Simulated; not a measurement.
# Ce4Sb2, PBE: a self-consistent calculation at fixed positions

Program: an electronic-structure code (development build), plane waves with its own PAW datasets. The cell matches entry 8100588 of the Crystallography Open Database, at 1.026 times its volume per atom.

## Input

Lengths are in Å, energies in eV and positions fractional. Keys for the starting density, mixing and convergence are left out.

```yaml
crystal:
  lattice:
    - [0.0, 4.577677, 0.0]
    - [4.577677, 0.0, 0.0]
    - [2.288839, 2.288839, -9.008582]
  atoms:
    - { symbol: Ce, position: [0.5, 0.0, 0.0] }
    - { symbol: Ce, position: [0.0, 0.5, 0.0] }
    - { symbol: Ce, position: [0.17903, 0.17903, 0.64194] }
    - { symbol: Ce, position: [0.82097, 0.82097, 0.35806] }
    - { symbol: Sb, position: [0.36247, 0.36247, 0.27506] }
    - { symbol: Sb, position: [0.63753, 0.63753, 0.72494] }
kpoints:
  mp_grid: { grid: [4, 4, 2], shift: [0.5, 0.5, 0.0] }
magnetization:
  spin_polarized: false
scf:
  occupations: { method: fermi_dirac }
  lower_state_search: "off"
hamiltonian:
  pseudopotentials: { kind: paw }
  xc: pbe
basis:
  ecutwfc: 420
```

## Result

- Free energy: -39276.0312 eV per cell, -6546.0052 eV per atom (its zero depends on the PAW datasets)
- Energy extrapolated to zero smearing: -39275.5625 eV per cell
- Valence electrons: 78
- k-points at the start of the run: 12
- Spin: not polarised

Electrons near each atom are the smooth valence density's integral over a sphere (radii in Å: Ce 1.40, Sb 1.40). The spheres may overlap, only waves up to 11 Å⁻¹ are summed, and the values aren't ionic charges.

| Atom | Electrons |
|---|---|
| Ce 1 | 9.45 |
| Ce 2 | 9.45 |
| Ce 3 | 9.27 |
| Ce 4 | 9.27 |
| Sb 5 | 13.21 |
| Sb 6 | 13.21 |

Long-wave Fourier components of the smooth valence density, as its integral over the cell times exp(-iG·r), in electrons:

| h k l | d, Å | Re | Im |
|---|---|---|---|
| 0 0 1 | 9.009 | 3.59 | 0.00 |
| 0 0 2 | 4.504 | -10.0 | 0.00 |
| 0 1 1 | 4.437 | -8.51 | 0.00 |
| 0 1 0 | 4.437 | -8.51 | 0.00 |
| 1 0 0 | 4.437 | -8.51 | 0.00 |
| 1 0 1 | 4.437 | -8.51 | 0.00 |
| 0 1 2 | 3.641 | 5.92 | 0.00 |
| 0 1 -1 | 3.641 | 5.92 | 0.00 |
| 1 0 2 | 3.641 | 5.92 | 0.00 |
| 1 0 -1 | 3.641 | 5.92 | 0.00 |
| 1 1 1 | 3.237 | 19.0 | 0.00 |
| 1 -1 0 | 3.237 | 19.0 | 0.00 |
| 1 1 0 | 3.046 | -17.9 | 0.00 |
| 1 1 2 | 3.046 | -17.9 | 0.00 |

This state isn't known to be the ground state.
